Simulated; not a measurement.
# FeO3La, LC-ωPBE: a self-consistent calculation at fixed positions

Program: an electronic-structure code (development build), plane waves with its own PAW datasets. The cell matches entry 1542144 of the Crystallography Open Database, at 0.990 times its volume per atom.

## Input

Lengths are in Å, energies in eV and positions fractional. Keys for the starting density, mixing and convergence are left out.

```yaml
crystal:
  lattice:
    - [3.876754, 0.0, 0.0]
    - [0.0, 3.876754, 0.0]
    - [0.0, 0.0, 3.876754]
  atoms:
    - { symbol: Fe, position: [0.5, 0.5, 0.5] }
    - { symbol: O, position: [0.5, 0.5, 0.0] }
    - { symbol: O, position: [0.0, 0.5, 0.5] }
    - { symbol: O, position: [0.5, 0.0, 0.5] }
    - { symbol: La, position: [0.0, 0.0, 0.0] }
kpoints:
  mp_grid: { grid: [3, 3, 3], shift: [0, 0, 0] }
magnetization:
  spin_polarized: false
scf:
  occupations: { method: fermi_dirac, width: 0.0463 }
hamiltonian:
  pseudopotentials: { kind: paw }
  xc: lc_wpbe
basis:
  ecutwfc: 420
```

## Result

The hybrid ran on the mesh above. Its free energy and density were then corrected to a 5×5×5 mesh, by adding the change that a PBE run showed between the two meshes.

- Free energy: -12434.3740 eV per cell, -2486.8748 eV per atom (its zero depends on the PAW datasets)
- Valence electrons: 45
- k-points at the start of the run: 4
- Spin: not polarised

Electrons near each atom are the smooth valence density's integral over a sphere (radii in Å: Fe 1.40, O 0.95, La 1.40). The spheres may overlap, only waves up to 11 Å⁻¹ are summed, and the values aren't ionic charges.

| Atom | Electrons |
|---|---|
| Fe 1 | 16.74 |
| O 2 | 5.73 |
| O 3 | 5.73 |
| O 4 | 5.73 |
| La 5 | 7.96 |

Long-wave Fourier components of the smooth valence density, as the integral over the cell of the density times exp(-iG·r), in electrons:

| h k l | d, Å | Re | Im |
|---|---|---|---|
| 0 0 1 | 3.877 | -12.2 | 0.00 |
| 0 1 0 | 3.877 | -12.2 | 0.00 |
| 1 0 0 | 3.877 | -12.2 | 0.00 |
| 0 1 1 | 2.741 | 9.76 | 0.00 |
| 0 1 -1 | 2.741 | 9.76 | 0.00 |
| 1 0 1 | 2.741 | 9.76 | 0.00 |
| 1 0 -1 | 2.741 | 9.76 | 0.00 |
| 1 1 0 | 2.741 | 9.76 | 0.00 |
| 1 -1 0 | 2.741 | 9.76 | 0.00 |
| 1 1 1 | 2.238 | 3.35 | 0.00 |
| 1 1 -1 | 2.238 | 3.35 | 0.00 |
| 1 -1 1 | 2.238 | 3.35 | 0.00 |
| 1 -1 -1 | 2.238 | 3.35 | 0.00 |
| 0 0 2 | 1.938 | 17.9 | 0.00 |

This state isn't known to be the ground state. Spin polarisation was switched off, and a magnetic state may lie much lower.
